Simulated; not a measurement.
# B3Au6Nd3, PBE: a self-consistent calculation at fixed positions

Program: an electronic-structure code (development build), plane waves with its own PAW datasets. The cell is a known structure type with other elements put in, then strained and with its atoms displaced. It was generated, and needn't be a real material.

## Input

Lengths are in Å, energies in eV and positions fractional. Keys for the starting density, mixing and convergence are left out.

```yaml
crystal:
  lattice:
    - [2.95614, 4.923343, -0.185847]
    - [-2.889829, 4.885058, -0.104522]
    - [-0.118144, -0.243543, 8.012149]
  atoms:
    - { symbol: B, position: [0.480291, 0.538438, 0.498875] }
    - { symbol: B, position: [0.509916, 0.994514, 0.81868] }
    - { symbol: B, position: [0.97332, 0.522463, 0.179539] }
    - { symbol: Au, position: [0.142071, 0.13128, 0.989219] }
    - { symbol: Au, position: [0.869515, 0.31282, 0.324932] }
    - { symbol: Au, position: [0.715224, 0.146318, 0.686617] }
    - { symbol: Au, position: [0.86566, 0.830597, 0.994216] }
    - { symbol: Au, position: [0.145988, 0.701178, 0.321188] }
    - { symbol: Au, position: [0.311498, 0.83857, 0.657716] }
    - { symbol: Nd, position: [0.509886, 0.488537, 0.98211] }
    - { symbol: Nd, position: [0.530743, 0.003287, 0.332282] }
    - { symbol: Nd, position: [0.997457, 0.504216, 0.68205] }
kpoints:
  mp_grid: { grid: [4, 4, 3], shift: [0.0, 0.0, 0.0] }
magnetization:
  spin_polarized: false
scf:
  occupations: { method: fermi_dirac }
  lower_state_search: "off"
hamiltonian:
  pseudopotentials: { kind: paw }
  xc: pbe
basis:
  ecutwfc: 420
```

## Result

- Free energy: -101354.2128 eV per cell, -8446.1844 eV per atom (its zero depends on the PAW datasets)
- Energy extrapolated to zero smearing: -101353.2575 eV per cell
- Valence electrons: 165
- k-points at the start of the run: 26
- Spin: not polarised

Electrons near each atom are the smooth valence density's integral over a sphere (radii in Å: B 1.15, Au 1.40, Nd 1.40). The spheres may overlap, only waves up to 11 Å⁻¹ are summed, and the values aren't ionic charges.

| Atom | Electrons |
|---|---|
| B 1 | 2.87 |
| B 2 | 2.89 |
| B 3 | 3.12 |
| Au 4 | 17.87 |
| Au 5 | 18.00 |
| Au 6 | 17.99 |
| Au 7 | 18.05 |
| Au 8 | 18.10 |
| Au 9 | 18.16 |
| Nd 10 | 11.52 |
| Nd 11 | 11.48 |
| Nd 12 | 11.53 |

Long-wave Fourier components of the smooth valence density, as its integral over the cell times exp(-iG·r), in electrons:

| h k l | d, Å | Re | Im |
|---|---|---|---|
| 0 0 1 | 7.999 | 3.75 | 3.12 |
| 1 0 0 | 5.045 | 19.1 | 2.34 |
| 0 1 0 | 4.992 | 13.0 | 3.77 |
| 1 1 0 | 4.897 | 15.1 | -0.80 |
| 1 0 -1 | 4.377 | 9.39 | 13.9 |
| 1 1 -1 | 4.292 | -8.73 | -1.42 |
| 0 1 -1 | 4.247 | 4.97 | -12.2 |
| 0 1 1 | 4.223 | 7.05 | 9.89 |
| 1 0 1 | 4.165 | 7.49 | -10.4 |
| 1 1 1 | 4.070 | -7.80 | 4.66 |
| 0 0 2 | 4.000 | -6.89 | 5.29 |
| 1 0 -2 | 3.222 | 2.44 | -9.48 |
| 1 1 -2 | 3.192 | -1.60 | -1.50 |
| 0 1 -2 | 3.131 | 0.78 | 7.83 |

This state isn't known to be the ground state.
